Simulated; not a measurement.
# Ga4Zr2, r2SCAN: a self-consistent calculation at fixed positions

Program: an electronic-structure code (development build), plane waves with its own PAW datasets. The cell is a known structure type with other elements put in, at an estimated volume. It was generated, and needn't be a real material.

## Input

Lengths are in Å, energies in eV and positions fractional. Keys for the starting density, mixing and convergence are left out.

```yaml
crystal:
  lattice:
    - [3.859539, 0.0, 0.0]
    - [1.929769, -7.626289, 0.0]
    - [0.0, 0.0, -3.830307]
  atoms:
    - { symbol: Ga, position: [0.75, 0.5, 0.75] }
    - { symbol: Ga, position: [0.25, 0.5, 0.25] }
    - { symbol: Zr, position: [0.106, 0.788, 0.75] }
    - { symbol: Zr, position: [0.894, 0.212, 0.25] }
    - { symbol: Ga, position: [0.441, 0.118, 0.75] }
    - { symbol: Ga, position: [0.559, 0.882, 0.25] }
kpoints:
  mp_grid: { grid: [5, 3, 5], shift: [0.5, 0.5, 0.5] }
magnetization:
  spin_polarized: false
scf:
  occupations: { method: fermi_dirac }
  lower_state_search: "off"
hamiltonian:
  pseudopotentials: { kind: paw }
  xc: r2scan
basis:
  ecutwfc: 500
```

## Result

- Free energy: -23553.7224 eV per cell, -3925.6204 eV per atom (its zero depends on the PAW datasets)
- Energy extrapolated to zero smearing: -23553.6532 eV per cell
- Valence electrons: 76
- k-points at the start of the run: 24
- Spin: not polarised

Electrons near each atom are the smooth valence density's integral over a sphere (radii in Å: Ga 1.40, Zr 1.40). The spheres may overlap, only waves up to 11 Å⁻¹ are summed, and the values aren't ionic charges.

| Atom | Electrons |
|---|---|
| Ga 1 | 12.12 |
| Ga 2 | 12.12 |
| Zr 3 | 9.94 |
| Zr 4 | 9.94 |
| Ga 5 | 12.24 |
| Ga 6 | 12.24 |

Long-wave Fourier components of the smooth valence density, as its integral over the cell times exp(-iG·r), in electrons:

| h k l | d, Å | Re | Im |
|---|---|---|---|
| 0 1 0 | 7.626 | -1.38 | 0.00 |
| 0 2 0 | 3.813 | 8.84 | 0.00 |
| 1 0 0 | 3.742 | -7.35 | 0.00 |
| 1 1 0 | 3.742 | -7.35 | 0.00 |
| 0 1 1 | 3.423 | 0.08 | 0.00 |
| 0 1 -1 | 3.423 | -0.08 | 0.00 |
| 1 2 0 | 3.074 | -13.1 | 0.00 |
| 1 -1 0 | 3.074 | -13.1 | 0.00 |
| 0 2 1 | 2.702 | 12.4 | 0.00 |
| 0 2 -1 | 2.702 | -12.4 | 0.00 |
| 1 0 1 | 2.676 | -4.62 | 0.00 |
| 1 0 -1 | 2.676 | 4.62 | 0.00 |
| 1 1 1 | 2.676 | 4.62 | 0.00 |
| 1 1 -1 | 2.676 | -4.62 | 0.00 |

This state isn't known to be the ground state.
